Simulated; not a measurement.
# RuFe2Si, PBE +U with spin-orbit coupling: a self-consistent calculation at fixed positions

Program: an electronic-structure code (development build), plane waves with its own PAW datasets. The cell is a known structure type with other elements put in, at an estimated volume. It was generated, and needn't be a real material.

## Input

Lengths are in Å, energies in eV and positions fractional. Keys for the starting density, mixing and convergence are left out.

```yaml
crystal:
  lattice:
    - [0.0, 2.813726, 2.813726]
    - [2.813726, 0.0, 2.813726]
    - [2.813726, 2.813726, 0.0]
  atoms:
    - { symbol: Ru, position: [0.0, 0.0, 0.0] }
    - { symbol: Fe, position: [0.25, 0.25, 0.25] }
    - { symbol: Fe, position: [0.75, 0.75, 0.75] }
    - { symbol: Si, position: [0.5, 0.5, 0.5] }
kpoints:
  mp_grid: { grid: [6, 6, 6], shift: [0.0, 0.0, 0.0] }
magnetization:
  noncollinear: true
  spin_orbit: true
scf:
  occupations: { method: fermi_dirac }
hamiltonian:
  pseudopotentials: { kind: paw_fr }
  xc: pbe
  hubbard:
    projectors: all-electron-ortho-atomic
    sites: [{ species: Fe, l: d, u_eff: 4.67 }]
basis:
  ecutwfc: 420
```

## Result

- Free energy: -15468.4350 eV per cell, -3867.1087 eV per atom (its zero depends on the PAW datasets)
- Energy extrapolated to zero smearing: -15468.3713 eV per cell
- Valence electrons: 52
- k-points at the start of the run: 112 (the crystal's symmetry wasn't imposed)
- Spin: spinor wavefunctions, with every site's spin moment under 0.01 μB

Electrons near each atom are the smooth valence density's integral over a sphere (radii in Å: Ru 1.40, Fe 1.40, Si 1.40). The spheres may overlap, only waves up to 11 Å⁻¹ are summed, and the values aren't ionic charges.

| Atom | Electrons |
|---|---|
| Ru 1 | 15.66 |
| Fe 2 | 16.51 |
| Fe 3 | 16.51 |
| Si 4 | 3.95 |

Eigenvalues of the Hubbard occupation matrices (spin and orbital together):

- Fe 2 3d: 0.22 0.22 0.80 0.80 0.80 0.80 0.81 0.81 0.90 0.90
- Fe 3 3d: 0.22 0.22 0.80 0.80 0.80 0.80 0.81 0.81 0.90 0.90

Long-wave Fourier components of the smooth valence density, as its integral over the cell times exp(-iG·r), in electrons:

| h k l | d, Å | Re | Im |
|---|---|---|---|
| 0 0 1 | 3.249 | 9.01 | 0.00 |
| 0 1 0 | 3.249 | 9.01 | 0.00 |
| 1 0 0 | 3.249 | 9.01 | 0.00 |
| 1 1 1 | 3.249 | 9.01 | 0.00 |
| 0 1 1 | 2.814 | -12.2 | 0.00 |
| 1 0 1 | 2.814 | -12.2 | 0.00 |
| 1 1 0 | 2.814 | -12.2 | 0.00 |
| 0 1 -1 | 1.990 | 22.4 | 0.00 |
| 1 0 -1 | 1.990 | 22.4 | 0.00 |
| 1 1 2 | 1.990 | 22.4 | 0.00 |
| 1 2 1 | 1.990 | 22.4 | 0.00 |
| 1 -1 0 | 1.990 | 22.4 | 0.00 |
| 2 1 1 | 1.990 | 22.4 | 0.00 |
| 0 1 2 | 1.697 | 4.35 | 0.00 |

A later search on this cell and these settings reached a state 631 meV per atom lower, so the state above isn't the ground state.
